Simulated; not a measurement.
# Rb2Se2H2, a composed functional: a self-consistent calculation at fixed positions

Program: an electronic-structure code (development build), plane waves with its own PAW datasets. The cell is a known structure type with other elements put in, then strained and with its atoms displaced. It was generated, and needn't be a real material.

## Input

Lengths are in Å, energies in eV and positions fractional. Keys for the starting density, mixing and convergence are left out.

```yaml
crystal:
  lattice:
    - [-7.307967, 0.147739, -0.071806]
    - [0.099568, -3.545181, 3.511244]
    - [-0.035251, 3.562323, 3.528707]
  atoms:
    - { symbol: Rb, position: [0.520363, 0.539905, 0.500176] }
    - { symbol: Rb, position: [0.975413, 0.455227, 0.483629] }
    - { symbol: Se, position: [0.257604, 0.444731, 0.982031] }
    - { symbol: Se, position: [0.778179, 0.019974, 0.437556] }
    - { symbol: H, position: [0.758059, 0.973451, 0.119116] }
    - { symbol: H, position: [0.235048, 0.11008, 0.990513] }
kpoints:
  mp_grid: { grid: [2, 3, 2], shift: [0, 0, 0] }
magnetization:
  spin_polarized: false
scf:
  occupations: { method: fermi_dirac, width: 0.1278 }
hamiltonian:
  pseudopotentials: { kind: paw }
  xc:
    exchange: pbe
    correlation: pbe
    exx: { coeff: 0.386, omega: 0.271 }
basis:
  ecutwfc: 420
```

## Result

The hybrid ran on the mesh above. Its free energy and density were then corrected to a 3×4×4 mesh, by adding the change that a PBE run showed between the two meshes.

- Free energy: -17518.6857 eV per cell, -2919.7809 eV per atom (its zero depends on the PAW datasets)
- Valence electrons: 52
- k-points at the start of the run: 8
- Spin: not polarised

Electrons near each atom are the smooth valence density's integral over a sphere (radii in Å: Rb 1.40, Se 1.40, H 0.66). The spheres may overlap, only waves up to 11 Å⁻¹ are summed, and the values aren't ionic charges.

| Atom | Electrons |
|---|---|
| Rb 1 | 7.53 |
| Rb 2 | 7.63 |
| Se 3 | 15.07 |
| Se 4 | 15.24 |
| H 5 | 0.60 |
| H 6 | 0.57 |

Long-wave Fourier components of the smooth valence density, as its integral over the cell times exp(-iG·r), in electrons:

| h k l | d, Å | Re | Im |
|---|---|---|---|
| 1 0 0 | 7.303 | 2.04 | 1.88 |
| 0 0 1 | 5.014 | -10.8 | -5.04 |
| 0 1 0 | 4.986 | -10.5 | -7.11 |
| 1 -1 0 | 4.199 | 6.49 | 26.8 |
| 1 0 1 | 4.161 | 4.50 | -28.3 |
| 1 0 -1 | 4.106 | -9.65 | -25.0 |
| 1 1 0 | 4.041 | -0.46 | 20.4 |
| 2 0 0 | 3.651 | -14.9 | 5.53 |
| 0 1 -1 | 3.552 | -11.5 | 2.87 |
| 0 1 1 | 3.519 | -11.9 | -8.84 |
| 1 -1 1 | 3.244 | 8.14 | -0.51 |
| 1 -1 -1 | 3.194 | 0.63 | -1.88 |
| 1 1 1 | 3.147 | -3.76 | 2.88 |
| 1 1 -1 | 3.146 | -10.1 | 5.47 |

This state isn't known to be the ground state.
